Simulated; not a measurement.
# Sn2B10Ni4, r2SCAN: a self-consistent calculation at fixed positions

Program: an electronic-structure code (development build), plane waves with its own PAW datasets. The cell is a known structure type with other elements put in, then strained and with its atoms displaced. It was generated, and needn't be a real material.

## Input

Lengths are in Å, energies in eV and positions fractional. Keys for the starting density, mixing and convergence are left out.

```yaml
crystal:
  lattice:
    - [-0.021617, 5.670289, -0.005986]
    - [5.67944, -0.021617, 0.031994]
    - [2.800869, 2.829583, -4.950065]
  atoms:
    - { symbol: Sn, position: [0.24728, 0.244688, 0.488123] }
    - { symbol: Sn, position: [0.771366, 0.793734, 0.485776] }
    - { symbol: B, position: [0.807163, 0.304382, 0.734476] }
    - { symbol: B, position: [0.270859, 0.461216, 0.744587] }
    - { symbol: B, position: [0.507137, 0.991654, 0.734012] }
    - { symbol: B, position: [0.942341, 0.755282, 0.703325] }
    - { symbol: B, position: [0.733643, 0.561321, 0.269829] }
    - { symbol: B, position: [0.193595, 0.705393, 0.257612] }
    - { symbol: B, position: [0.067863, 0.231024, 0.250931] }
    - { symbol: B, position: [0.526777, 0.006266, 0.272616] }
    - { symbol: Ni, position: [0.885795, 0.399174, 0.998872] }
    - { symbol: Ni, position: [0.351025, 0.108051, 0.026052] }
    - { symbol: Ni, position: [0.116346, 0.608687, 0.024455] }
    - { symbol: Ni, position: [0.681002, 0.881484, 0.956319] }
    - { symbol: B, position: [0.039212, 0.002528, 0.963017] }
    - { symbol: B, position: [0.451767, 0.491328, 0.006669] }
kpoints:
  mp_grid: { grid: [4, 4, 4], shift: [0.5, 0.0, 0.5] }
magnetization:
  spin_polarized: false
scf:
  occupations: { method: fermi_dirac }
  lower_state_search: "off"
hamiltonian:
  pseudopotentials: { kind: paw }
  xc: r2scan
basis:
  ecutwfc: 500
```

## Result

- Free energy: -36999.9729 eV per cell, -2312.4983 eV per atom (its zero depends on the PAW datasets)
- Energy extrapolated to zero smearing: -36999.8677 eV per cell
- Valence electrons: 130
- k-points at the start of the run: 32
- Spin: not polarised

Electrons near each atom are the smooth valence density's integral over a sphere (radii in Å: Sn 1.40, B 1.15, Ni 1.38). The spheres may overlap, only waves up to 11 Å⁻¹ are summed, and the values aren't ionic charges.

| Atom | Electrons |
|---|---|
| Sn 1 | 12.60 |
| Sn 2 | 12.82 |
| B 3 | 2.53 |
| B 4 | 2.63 |
| B 5 | 2.68 |
| B 6 | 2.96 |
| B 7 | 2.67 |
| B 8 | 2.70 |
| B 9 | 3.06 |
| B 10 | 2.56 |
| Ni 11 | 19.05 |
| Ni 12 | 18.68 |
| Ni 13 | 19.43 |
| Ni 14 | 18.48 |
| B 15 | 2.66 |
| B 16 | 2.71 |

Long-wave Fourier components of the smooth valence density, as its integral over the cell times exp(-iG·r), in electrons:

| h k l | d, Å | Re | Im |
|---|---|---|---|
| 0 0 1 | 4.963 | 43.5 | -2.12 |
| 0 1 0 | 4.953 | 1.51 | 1.24 |
| 1 0 1 | 4.928 | -2.53 | -2.16 |
| 1 0 0 | 4.919 | 10.3 | 0.53 |
| 0 1 1 | 4.905 | -6.99 | 3.57 |
| 1 -1 0 | 4.028 | -5.77 | 0.33 |
| 1 1 1 | 3.997 | -14.6 | -0.84 |
| 1 -1 1 | 3.142 | -42.4 | -0.43 |
| 1 1 0 | 3.123 | -47.1 | 5.23 |
| 1 -1 -1 | 3.113 | -30.8 | -3.65 |
| 1 1 2 | 3.103 | -39.1 | -0.17 |
| 0 1 -1 | 2.873 | -1.95 | -1.68 |
| 1 0 2 | 2.860 | -4.66 | -3.50 |
| 1 0 -1 | 2.855 | 12.4 | 1.63 |

This state isn't known to be the ground state.
